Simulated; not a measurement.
# RbLuO2, PBE: a self-consistent calculation at fixed positions

Program: an electronic-structure code (development build), plane waves with its own PAW datasets. The cell matches entry 1528053 of the Crystallography Open Database, at 1.050 times its volume per atom.

## Input

Lengths are in Å, energies in eV and positions fractional. Keys for the starting density, mixing and convergence are left out.

```yaml
crystal:
  lattice:
    - [3.455436, 0.0, 0.0]
    - [-1.727718, 2.992499, 0.0]
    - [0.0, -1.994996, 6.487408]
  atoms:
    - { symbol: Rb, position: [0.0, 0.0, 0.0] }
    - { symbol: Lu, position: [0.5, 0.0, 0.5] }
    - { symbol: O, position: [0.223, 0.446, 0.669] }
    - { symbol: O, position: [0.777, 0.554, 0.331] }
kpoints:
  mp_grid: { grid: [6, 6, 3], shift: [0.0, 0.5, 0.0] }
magnetization:
  spin_polarized: false
scf:
  occupations: { method: fermi_dirac, width: 0.0363 }
  lower_state_search: "off"
hamiltonian:
  pseudopotentials: { kind: paw }
  xc: pbe
basis:
  ecutwfc: 420
```

## Result

- Free energy: -19140.2946 eV per cell, -4785.0736 eV per atom (its zero depends on the PAW datasets)
- Energy extrapolated to zero smearing: -19140.2946 eV per cell
- Valence electrons: 46
- k-points at the start of the run: 33
- Spin: not polarised

Electrons near each atom are the smooth valence density's integral over a sphere (radii in Å: Rb 1.40, Lu 1.40, O 0.95). The spheres may overlap, only waves up to 11 Å⁻¹ are summed, and the values aren't ionic charges.

| Atom | Electrons |
|---|---|
| Rb 1 | 7.52 |
| Lu 2 | 23.05 |
| O 3 | 5.68 |
| O 4 | 5.68 |

Long-wave Fourier components of the smooth valence density, as its integral over the cell times exp(-iG·r), in electrons:

| h k l | d, Å | Re | Im |
|---|---|---|---|
| 0 0 1 | 6.487 | -20.9 | 0.00 |
| 0 0 2 | 3.244 | 17.4 | 0.00 |
| 0 1 -1 | 2.958 | -11.4 | 0.00 |
| 1 0 0 | 2.958 | -11.4 | 0.00 |
| 1 -1 0 | 2.958 | -11.4 | 0.00 |
| 0 1 0 | 2.860 | 12.3 | 0.00 |
| 1 0 -1 | 2.860 | 12.3 | 0.00 |
| 1 -1 1 | 2.860 | 12.3 | 0.00 |
| 0 1 -2 | 2.549 | 25.1 | 0.00 |
| 1 0 1 | 2.549 | 25.1 | 0.00 |
| 1 -1 -1 | 2.549 | 25.1 | 0.00 |
| 0 1 1 | 2.372 | -6.30 | 0.00 |
| 1 0 -2 | 2.372 | -6.30 | 0.00 |
| 1 -1 2 | 2.372 | -6.30 | 0.00 |

This state isn't known to be the ground state.
